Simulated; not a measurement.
# BiBr6Cs2Ag, r2SCAN: a self-consistent calculation at fixed positions

Program: an electronic-structure code (development build), plane waves with its own PAW datasets. The cell is a crystal's, with a point defect. It was generated, and needn't be a real material.

## Input

Lengths are in Å, energies in eV and positions fractional. Keys for the starting density, mixing and convergence are left out.

```yaml
crystal:
  lattice:
    - [0.029406, 5.503176, 5.668719]
    - [5.674239, 0.006952, 5.691174]
    - [5.664781, 5.516173, 0.01641]
  atoms:
    - { symbol: Bi, position: [0.023867, 0.024519, 0.963121] }
    - { symbol: Br, position: [0.504566, 0.472278, 0.518386] }
    - { symbol: Cs, position: [0.284219, 0.261669, 0.215483] }
    - { symbol: Cs, position: [0.754248, 0.727663, 0.778188] }
    - { symbol: Br, position: [0.261202, 0.724312, 0.258934] }
    - { symbol: Br, position: [0.279749, 0.743784, 0.748532] }
    - { symbol: Br, position: [0.745134, 0.238747, 0.755682] }
    - { symbol: Br, position: [0.73696, 0.269669, 0.24789] }
    - { symbol: Ag, position: [0.253439, 0.282488, 0.735605] }
    - { symbol: Br, position: [0.757216, 0.754902, 0.23757] }
kpoints:
  mp_grid: { grid: [3, 3, 3], shift: [0.0, 0.0, 0.5] }
magnetization:
  spin_polarized: false
scf:
  occupations: { method: fermi_dirac, width: 0.1084 }
  lower_state_search: "off"
hamiltonian:
  pseudopotentials: { kind: paw }
  xc: r2scan
basis:
  ecutwfc: 500
```

## Result

- Free energy: -48151.9724 eV per cell, -4815.1972 eV per atom (its zero depends on the PAW datasets)
- Energy extrapolated to zero smearing: -48151.9165 eV per cell
- Valence electrons: 94
- k-points at the start of the run: 14
- Spin: not polarised

Electrons near each atom are the smooth valence density's integral over a sphere (radii in Å: Bi 1.40, Br 1.40, Cs 1.40, Ag 1.40). The spheres may overlap, only waves up to 11 Å⁻¹ are summed, and the values aren't ionic charges.

| Atom | Electrons |
|---|---|
| Bi 1 | 12.69 |
| Br 2 | 6.13 |
| Cs 3 | 6.67 |
| Cs 4 | 6.67 |
| Br 5 | 6.06 |
| Br 6 | 6.07 |
| Br 7 | 6.12 |
| Br 8 | 6.07 |
| Ag 9 | 18.03 |
| Br 10 | 6.05 |

Long-wave Fourier components of the smooth valence density, as its integral over the cell times exp(-iG·r), in electrons:

| h k l | d, Å | Re | Im |
|---|---|---|---|
| 1 1 1 | 6.497 | 5.11 | -12.3 |
| 0 1 0 | 6.486 | 0.64 | -13.9 |
| 0 0 1 | 6.473 | 8.11 | 14.7 |
| 1 0 0 | 6.452 | 3.27 | -12.8 |
| 1 1 0 | 5.672 | 4.74 | 2.41 |
| 0 1 1 | 5.655 | 27.0 | 0.04 |
| 1 0 1 | 5.506 | 26.9 | 3.04 |
| 1 2 1 | 4.018 | 4.51 | 5.84 |
| 1 0 -1 | 3.991 | 3.06 | -1.66 |
| 0 1 -1 | 3.953 | 3.41 | 0.46 |
| 1 1 2 | 3.952 | 25.0 | 1.04 |
| 2 1 1 | 3.949 | 3.53 | -2.81 |
| 1 -1 0 | 3.938 | 25.1 | 1.68 |
| 2 2 1 | 3.416 | 8.44 | 5.40 |

This state isn't known to be the ground state.
